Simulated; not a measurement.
# Cl2O2Mn2, r2SCAN +U: a self-consistent calculation at fixed positions

Program: an electronic-structure code (development build), plane waves with its own PAW datasets. The cell is a known structure type with other elements put in, then strained and with its atoms displaced. It was generated, and needn't be a real material.

## Input

Lengths are in Å, energies in eV and positions fractional. Keys for the starting density, mixing and convergence are left out.

```yaml
crystal:
  lattice:
    - [3.624723, 0.001717, -0.033082]
    - [0.001717, 3.569262, -0.012179]
    - [-0.056074, -0.020643, 6.070779]
  atoms:
    - { symbol: Cl, position: [0.0001, 0.509252, 0.62811] }
    - { symbol: Cl, position: [0.497638, 0.001575, 0.361953] }
    - { symbol: O, position: [0.996812, 0.995958, 0.995072] }
    - { symbol: O, position: [0.512753, 0.489415, 0.001704] }
    - { symbol: Mn, position: [0.99138, 0.501028, 0.187347] }
    - { symbol: Mn, position: [0.479443, 0.002531, 0.808003] }
kpoints:
  mp_grid: { grid: [5, 5, 3], shift: [0.5, 0.5, 0.5] }
magnetization:
  spin_polarized: true
scf:
  occupations: { method: fermi_dirac }
hamiltonian:
  pseudopotentials: { kind: paw }
  xc: r2scan
  hubbard:
    projectors: all-electron-ortho-atomic
    sites: [{ species: Mn, l: d, u: 3.56, j: 0.88 }]
basis:
  ecutwfc: 500
```

## Result

- Free energy: -11112.9474 eV per cell, -1852.1579 eV per atom (its zero depends on the PAW datasets)
- Energy extrapolated to zero smearing: -11112.9027 eV per cell
- Valence electrons: 56
- k-points at the start of the run: 38
- Spin: collinear
- Total spin moment of the cell: about 8.0 μB

Electrons near each atom are the smooth valence density's integral over a sphere (radii in Å: Cl 1.28, O 0.95, Mn 1.40). The spheres may overlap, only waves up to 11 Å⁻¹ are summed, and the values aren't ionic charges. The spin moments are the program's own, from other spheres that don't overlap.

| Atom | Electrons | Spin moment, μB |
|---|---|---|
| Cl 1 | 6.31 | -0.03 |
| Cl 2 | 6.31 | -0.04 |
| O 3 | 5.61 | -0.49 |
| O 4 | 5.61 | -0.49 |
| Mn 5 | 14.05 | 3.94 |
| Mn 6 | 14.02 | 3.99 |

Long-wave Fourier components of the smooth valence density, as its integral over the cell times exp(-iG·r), in electrons:

| h k l | d, Å | Re | Im |
|---|---|---|---|
| 0 0 1 | 6.070 | 13.1 | 0.01 |
| 1 0 0 | 3.624 | 0.09 | -0.42 |
| 0 1 0 | 3.569 | 0.02 | -0.10 |
| 1 0 -1 | 3.137 | -1.60 | 13.9 |
| 1 0 1 | 3.087 | 1.88 | -13.3 |
| 0 1 -1 | 3.086 | -0.13 | -14.4 |
| 0 1 1 | 3.068 | -0.08 | 13.7 |
| 0 0 2 | 3.035 | -6.66 | -0.30 |
| 1 1 0 | 2.544 | -15.8 | -1.22 |
| 1 -1 0 | 2.542 | -15.8 | -2.72 |
| 1 1 -1 | 2.361 | 3.50 | -0.61 |
| 1 -1 -1 | 2.351 | 3.15 | -1.24 |
| 1 0 -2 | 2.348 | -0.50 | 17.0 |
| 1 -1 1 | 2.338 | 4.56 | -0.94 |

This state isn't known to be the ground state.
